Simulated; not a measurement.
# Al16Sr3Pr, PBE: a self-consistent calculation at fixed positions

Program: an electronic-structure code (development build), plane waves with its own PAW datasets. The cell is a crystal's, with a point defect. It was generated, and needn't be a real material.

## Input

Lengths are in Å, energies in eV and positions fractional. Keys for the starting density, mixing and convergence are left out.

```yaml
crystal:
  lattice:
    - [-0.093561, 8.860114, 0.047278]
    - [9.164223, -0.093561, -0.013176]
    - [2.275884, 2.162149, -5.495514]
  atoms:
    - { symbol: Al, position: [0.369261, 0.127516, 0.50002] }
    - { symbol: Al, position: [0.375587, 0.616255, 0.50319] }
    - { symbol: Al, position: [0.878792, 0.125206, 0.493969] }
    - { symbol: Al, position: [0.88232, 0.627323, 0.513894] }
    - { symbol: Al, position: [0.126681, 0.376052, 0.495538] }
    - { symbol: Al, position: [0.125398, 0.878414, 0.490542] }
    - { symbol: Al, position: [0.617669, 0.372841, 0.513897] }
    - { symbol: Al, position: [0.628331, 0.868675, 0.506014] }
    - { symbol: Al, position: [0.194896, 0.18769, 0.230316] }
    - { symbol: Al, position: [0.201487, 0.698674, 0.209055] }
    - { symbol: Al, position: [0.697915, 0.216285, 0.209547] }
    - { symbol: Al, position: [0.697217, 0.694235, 0.205269] }
    - { symbol: Al, position: [0.310861, 0.29809, 0.791175] }
    - { symbol: Al, position: [0.296204, 0.80443, 0.7938] }
    - { symbol: Al, position: [0.801989, 0.297672, 0.794991] }
    - { symbol: Al, position: [0.796418, 0.806604, 0.784245] }
    - { symbol: Sr, position: [0.002314, 0.987094, 0.02231] }
    - { symbol: Sr, position: [0.010194, 0.506792, 0.000134] }
    - { symbol: Sr, position: [0.497698, 0.993991, 0.010524] }
    - { symbol: Pr, position: [0.496554, 0.485969, 0.018401] }
kpoints:
  mp_grid: { grid: [3, 2, 3], shift: [0.0, 0.0, 0.0] }
magnetization:
  spin_polarized: false
scf:
  occupations: { method: fermi_dirac }
  lower_state_search: "off"
hamiltonian:
  pseudopotentials: { kind: paw }
  xc: pbe
basis:
  ecutwfc: 420
```

## Result

- Free energy: -26170.2370 eV per cell, -1308.5119 eV per atom (its zero depends on the PAW datasets)
- Energy extrapolated to zero smearing: -26169.9068 eV per cell
- Valence electrons: 91
- k-points at the start of the run: 10
- Spin: not polarised

Electrons near each atom are the smooth valence density's integral over a sphere (radii in Å: Al 1.40, Sr 1.40, Pr 1.40). The spheres may overlap, only waves up to 11 Å⁻¹ are summed, and the values aren't ionic charges.

| Atom | Electrons |
|---|---|
| Al 1 | 2.00 |
| Al 2 | 1.96 |
| Al 3 | 1.98 |
| Al 4 | 1.95 |
| Al 5 | 1.96 |
| Al 6 | 2.00 |
| Al 7 | 2.00 |
| Al 8 | 1.94 |
| Al 9 | 2.25 |
| Al 10 | 2.25 |
| Al 11 | 2.20 |
| Al 12 | 2.17 |
| Al 13 | 2.19 |
| Al 14 | 2.19 |
| Al 15 | 2.18 |
| Al 16 | 2.24 |
| Sr 17 | 8.07 |
| Sr 18 | 8.06 |
| Sr 19 | 8.06 |
| Pr 20 | 10.37 |

Long-wave Fourier components of the smooth valence density, as its integral over the cell times exp(-iG·r), in electrons:

| h k l | d, Å | Re | Im |
|---|---|---|---|
| 0 1 0 | 8.451 | -2.69 | 0.22 |
| 1 0 0 | 8.248 | -2.67 | -1.27 |
| 1 -1 0 | 6.436 | 2.83 | -1.57 |
| 0 1 1 | 5.736 | -2.46 | 0.16 |
| 1 0 1 | 5.622 | -2.95 | -0.28 |
| 0 0 1 | 5.504 | 21.1 | -2.56 |
| 1 1 0 | 5.484 | 2.55 | 1.91 |
| 1 1 1 | 5.457 | 2.04 | -0.28 |
| 0 2 1 | 4.234 | 19.0 | 0.30 |
| 0 2 0 | 4.226 | 18.4 | 2.52 |
| 1 -1 -1 | 4.203 | 1.16 | 0.48 |
| 1 -1 1 | 4.163 | 0.87 | -2.33 |
| 2 0 0 | 4.124 | 18.6 | -0.53 |
| 2 0 1 | 4.094 | 18.3 | -2.58 |

This state isn't known to be the ground state.
